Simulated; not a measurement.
# F6AgO2, BLYP: a self-consistent calculation at fixed positions

Program: an electronic-structure code (development build), plane waves with its own PAW datasets. The cell is a known structure type with other elements put in, at an estimated volume. It was generated, and needn't be a real material.

## Input

Lengths are in Å, energies in eV and positions fractional. Keys for the starting density, mixing and convergence are left out.

```yaml
crystal:
  lattice:
    - [4.964705, 0.0, 0.0]
    - [-1.048686, 4.893764, 0.0]
    - [-0.055664, -1.023405, 4.932822]
  atoms:
    - { symbol: F, position: [0.306, 0.951, 0.202] }
    - { symbol: F, position: [0.694, 0.049, 0.798] }
    - { symbol: Ag, position: [0.0, 0.0, 0.0] }
    - { symbol: F, position: [0.227, 0.318, 0.909] }
    - { symbol: F, position: [0.773, 0.682, 0.091] }
    - { symbol: O, position: [0.459, 0.569, 0.448] }
    - { symbol: O, position: [0.541, 0.431, 0.552] }
    - { symbol: F, position: [0.083, 0.764, 0.679] }
    - { symbol: F, position: [0.917, 0.236, 0.321] }
kpoints:
  mp_grid: { grid: [4, 4, 4], shift: [0.0, 0.5, 0.0] }
magnetization:
  spin_polarized: false
scf:
  occupations: { method: fermi_dirac }
  lower_state_search: "off"
hamiltonian:
  pseudopotentials: { kind: paw }
  xc: blyp
basis:
  ecutwfc: 420
```

## Result

- Free energy: -13591.6681 eV per cell, -1510.1853 eV per atom (its zero depends on the PAW datasets)
- Energy extrapolated to zero smearing: -13591.5646 eV per cell
- Valence electrons: 73
- k-points at the start of the run: 32
- Spin: not polarised

Electrons near each atom are the smooth valence density's integral over a sphere (radii in Å: F 0.96, Ag 1.40, O 0.95). The spheres may overlap, only waves up to 11 Å⁻¹ are summed, and the values aren't ionic charges.

| Atom | Electrons |
|---|---|
| F 1 | 6.61 |
| F 2 | 6.61 |
| Ag 3 | 19.10 |
| F 4 | 6.62 |
| F 5 | 6.62 |
| O 6 | 6.19 |
| O 7 | 6.19 |
| F 8 | 6.60 |
| F 9 | 6.60 |

Long-wave Fourier components of the smooth valence density, as its integral over the cell times exp(-iG·r), in electrons:

| h k l | d, Å | Re | Im |
|---|---|---|---|
| 0 0 1 | 4.933 | 15.1 | 0.00 |
| 1 0 0 | 4.847 | 14.3 | 0.00 |
| 0 1 0 | 4.792 | 14.4 | 0.00 |
| 0 1 -1 | 3.850 | 20.8 | 0.00 |
| 1 -1 0 | 3.848 | 18.8 | 0.00 |
| 1 0 -1 | 3.555 | 17.3 | 0.00 |
| 1 0 1 | 3.367 | 17.2 | 0.00 |
| 1 -1 1 | 3.228 | 13.7 | 0.00 |
| 0 1 1 | 3.134 | 18.4 | 0.00 |
| 1 1 0 | 3.090 | 15.9 | 0.00 |
| 1 -1 -1 | 2.872 | 14.2 | 0.00 |
| 1 1 -1 | 2.839 | 12.9 | 0.00 |
| 0 0 2 | 2.466 | 6.11 | 0.00 |
| 1 1 1 | 2.443 | -24.2 | 0.00 |

This state isn't known to be the ground state.
